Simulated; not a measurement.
# FeF3, r2SCAN +U: a self-consistent calculation at fixed positions

Program: an electronic-structure code (development build), plane waves with its own PAW datasets. The cell is a known structure type with other elements put in, at an estimated volume. It was generated, and needn't be a real material.

## Input

Lengths are in Å, energies in eV and positions fractional. Keys for the starting density, mixing and convergence are left out.

```yaml
crystal:
  lattice:
    - [3.8399467, 0.0, 0.0]
    - [0.0, 3.8399467, 0.0]
    - [0.0, 0.0, 3.8399467]
  atoms:
    - { symbol: Fe, position: [0.0, 0.0, 0.0], spin: 5.0 }
    - { symbol: F, position: [0.5, 0.0, 0.0] }
    - { symbol: F, position: [0.0, 0.5, 0.0] }
    - { symbol: F, position: [0.0, 0.0, 0.5] }
kpoints:
  mp_grid: { grid: [5, 5, 5], shift: [0.0, 0.0, 0.0] }
magnetization:
  spin_polarized: true
scf:
  occupations: { method: fermi_dirac }
hamiltonian:
  pseudopotentials: { kind: paw }
  xc: r2scan
  hubbard:
    projectors: all-electron-ortho-atomic
    sites: [{ species: Fe, l: d, u_eff: 4.38 }]
basis:
  ecutwfc: 500
```

## Result

- Free energy: -6915.4540 eV per cell, -1728.8635 eV per atom (its zero depends on the PAW datasets)
- Energy extrapolated to zero smearing: -6915.4540 eV per cell
- Valence electrons: 37
- k-points at the start of the run: 10
- Spin: collinear
- Total spin moment of the cell: about 5.0 μB

Electrons near each atom are the smooth valence density's integral over a sphere (radii in Å: Fe 1.40, F 0.96). The spheres may overlap, only waves up to 11 Å⁻¹ are summed, and the values aren't ionic charges. The spin moments are the program's own, from other spheres that don't overlap.

| Atom | Electrons | Spin moment, μB |
|---|---|---|
| Fe 1 | 15.93 | 4.18 |
| F 2 | 6.80 | 0.14 |
| F 3 | 6.80 | 0.14 |
| F 4 | 6.80 | 0.14 |

Eigenvalues of the Hubbard occupation matrices (spin up; spin down):

- Fe 1 3d: 0.99 0.99 0.99 0.99 0.99; 0.07 0.07 0.07 0.16 0.16

Long-wave Fourier components of the smooth valence density, as its integral over the cell times exp(-iG·r), in electrons:

| h k l | d, Å | Re | Im |
|---|---|---|---|
| 0 0 1 | 3.840 | 18.3 | 0.00 |
| 0 1 0 | 3.840 | 18.3 | 0.00 |
| 1 0 0 | 3.840 | 18.3 | 0.00 |
| 0 1 1 | 2.715 | 5.17 | 0.00 |
| 0 1 -1 | 2.715 | 5.17 | 0.00 |
| 1 0 1 | 2.715 | 5.17 | 0.00 |
| 1 0 -1 | 2.715 | 5.17 | 0.00 |
| 1 1 0 | 2.715 | 5.17 | 0.00 |
| 1 -1 0 | 2.715 | 5.17 | 0.00 |
| 1 1 1 | 2.217 | -4.27 | 0.00 |
| 1 1 -1 | 2.217 | -4.27 | 0.00 |
| 1 -1 1 | 2.217 | -4.27 | 0.00 |
| 1 -1 -1 | 2.217 | -4.27 | 0.00 |
| 0 0 2 | 1.920 | 19.6 | 0.00 |

This state isn't known to be the ground state.
